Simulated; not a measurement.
# BeTe, r2SCAN: a self-consistent calculation at fixed positions

Program: an electronic-structure code (development build), plane waves with its own PAW datasets. The cell is a known structure type with other elements put in, then strained and with its atoms displaced. It was generated, and needn't be a real material.

## Input

Lengths are in Å, energies in eV and positions fractional. Keys for the starting density, mixing and convergence are left out.

```yaml
crystal:
  lattice:
    - [-0.066687, 2.688915, 2.716867]
    - [2.878655, -0.095162, 2.745343]
    - [2.749985, 2.588721, 0.033507]
  atoms:
    - { symbol: Be, position: [0.019489, 0.037798, 0.984967] }
    - { symbol: Te, position: [0.250644, 0.270172, 0.223853] }
kpoints:
  mp_grid: { grid: [6, 6, 6], shift: [0.0, 0.0, 0.0] }
magnetization:
  spin_polarized: false
scf:
  occupations: { method: fermi_dirac }
  lower_state_search: "off"
hamiltonian:
  pseudopotentials: { kind: paw }
  xc: r2scan
basis:
  ecutwfc: 500
```

## Result

- Free energy: -7088.7972 eV per cell, -3544.3986 eV per atom (its zero depends on the PAW datasets)
- Energy extrapolated to zero smearing: -7088.7972 eV per cell
- Valence electrons: 18
- k-points at the start of the run: 112
- Spin: not polarised

Electrons near each atom are the smooth valence density's integral over a sphere (radii in Å: Be 1.31, Te 1.40). The spheres may overlap, only waves up to 11 Å⁻¹ are summed, and the values aren't ionic charges.

| Atom | Electrons |
|---|---|
| Be 1 | 2.13 |
| Te 2 | 14.40 |

Long-wave Fourier components of the smooth valence density, as its integral over the cell times exp(-iG·r), in electrons:

| h k l | d, Å | Re | Im |
|---|---|---|---|
| 0 1 0 | 3.265 | -0.60 | -10.2 |
| 1 0 0 | 3.223 | 0.63 | -10.1 |
| 1 1 1 | 3.121 | 0.28 | 9.59 |
| 0 0 1 | 3.072 | 2.17 | -9.42 |
| 0 1 1 | 2.842 | -8.52 | -0.41 |
| 1 1 0 | 2.714 | -8.14 | 0.94 |
| 1 0 1 | 2.682 | -7.98 | -1.36 |
| 1 -1 0 | 2.023 | 6.09 | 0.76 |
| 1 2 1 | 1.985 | 5.86 | -0.60 |
| 1 0 -1 | 1.941 | 5.66 | -0.98 |
| 2 1 1 | 1.910 | 5.56 | 0.14 |
| 0 1 -1 | 1.905 | 5.35 | -1.63 |
| 1 1 2 | 1.885 | 5.31 | 1.07 |
| 0 2 1 | 1.743 | 0.32 | 4.82 |

This state isn't known to be the ground state.
